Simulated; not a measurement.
# O6Ge2Cu2, r2SCAN: a self-consistent calculation at fixed positions

Program: an electronic-structure code (development build), plane waves with its own PAW datasets. The cell matches entry 1539510 of the Crystallography Open Database, at 0.988 times its volume per atom.

## Input

Lengths are in Å, energies in eV and positions fractional. Keys for the starting density, mixing and convergence are left out.

```yaml
crystal:
  lattice:
    - [4.79018511, 0.0, 0.0]
    - [0.0, 8.43510767, 0.0]
    - [0.0, 0.0, 2.92888449]
  atoms:
    - { symbol: O, position: [0.87, 0.25, 0.0] }
    - { symbol: O, position: [0.13, 0.75, 0.0] }
    - { symbol: O, position: [0.2813, 0.0838, 0.5] }
    - { symbol: O, position: [0.7187, 0.9162, 0.5] }
    - { symbol: O, position: [0.2813, 0.4162, 0.5] }
    - { symbol: O, position: [0.7187, 0.5838, 0.5] }
    - { symbol: Ge, position: [0.0743, 0.25, 0.5] }
    - { symbol: Ge, position: [0.9257, 0.75, 0.5] }
    - { symbol: Cu, position: [0.5, 0.0, 0.0] }
    - { symbol: Cu, position: [0.5, 0.5, 0.0] }
kpoints:
  mp_grid: { grid: [4, 2, 6], shift: [0.0, 0.5, 0.5] }
magnetization:
  spin_polarized: false
scf:
  occupations: { method: fermi_dirac }
  lower_state_search: "off"
hamiltonian:
  pseudopotentials: { kind: paw }
  xc: r2scan
basis:
  ecutwfc: 500
```

## Result

- Free energy: -25277.0798 eV per cell, -2527.7080 eV per atom (its zero depends on the PAW datasets)
- Energy extrapolated to zero smearing: -25277.0099 eV per cell
- Valence electrons: 102
- k-points at the start of the run: 9
- Spin: not polarised

Electrons near each atom are the smooth valence density's integral over a sphere (radii in Å: O 0.95, Ge 1.40, Cu 1.40). The spheres may overlap, only waves up to 11 Å⁻¹ are summed, and the values aren't ionic charges.

| Atom | Electrons |
|---|---|
| O 1 | 5.82 |
| O 2 | 5.82 |
| O 3 | 5.82 |
| O 4 | 5.82 |
| O 5 | 5.82 |
| O 6 | 5.82 |
| Ge 7 | 15.17 |
| Ge 8 | 15.17 |
| Cu 9 | 19.03 |
| Cu 10 | 19.03 |

Long-wave Fourier components of the smooth valence density, as its integral over the cell times exp(-iG·r), in electrons:

| h k l | d, Å | Re | Im |
|---|---|---|---|
| 1 0 0 | 4.790 | -9.78 | 0.00 |
| 0 2 0 | 4.218 | 10.5 | 0.00 |
| 1 1 0 | 4.165 | -12.6 | 0.00 |
| 1 -1 0 | 4.165 | 12.6 | 0.00 |
| 1 2 0 | 3.166 | -54.9 | 0.00 |
| 1 -2 0 | 3.166 | -54.9 | 0.00 |
| 0 0 1 | 2.929 | 1.11 | 0.00 |
| 1 0 1 | 2.499 | -33.2 | 0.00 |
| 1 0 -1 | 2.499 | -33.2 | 0.00 |
| 1 3 0 | 2.425 | -12.8 | 0.00 |
| 1 -3 0 | 2.425 | 12.8 | 0.00 |
| 0 2 1 | 2.406 | 27.6 | 0.00 |
| 0 2 -1 | 2.406 | 27.6 | 0.00 |
| 1 1 1 | 2.396 | 20.7 | 0.00 |

This state isn't known to be the ground state.
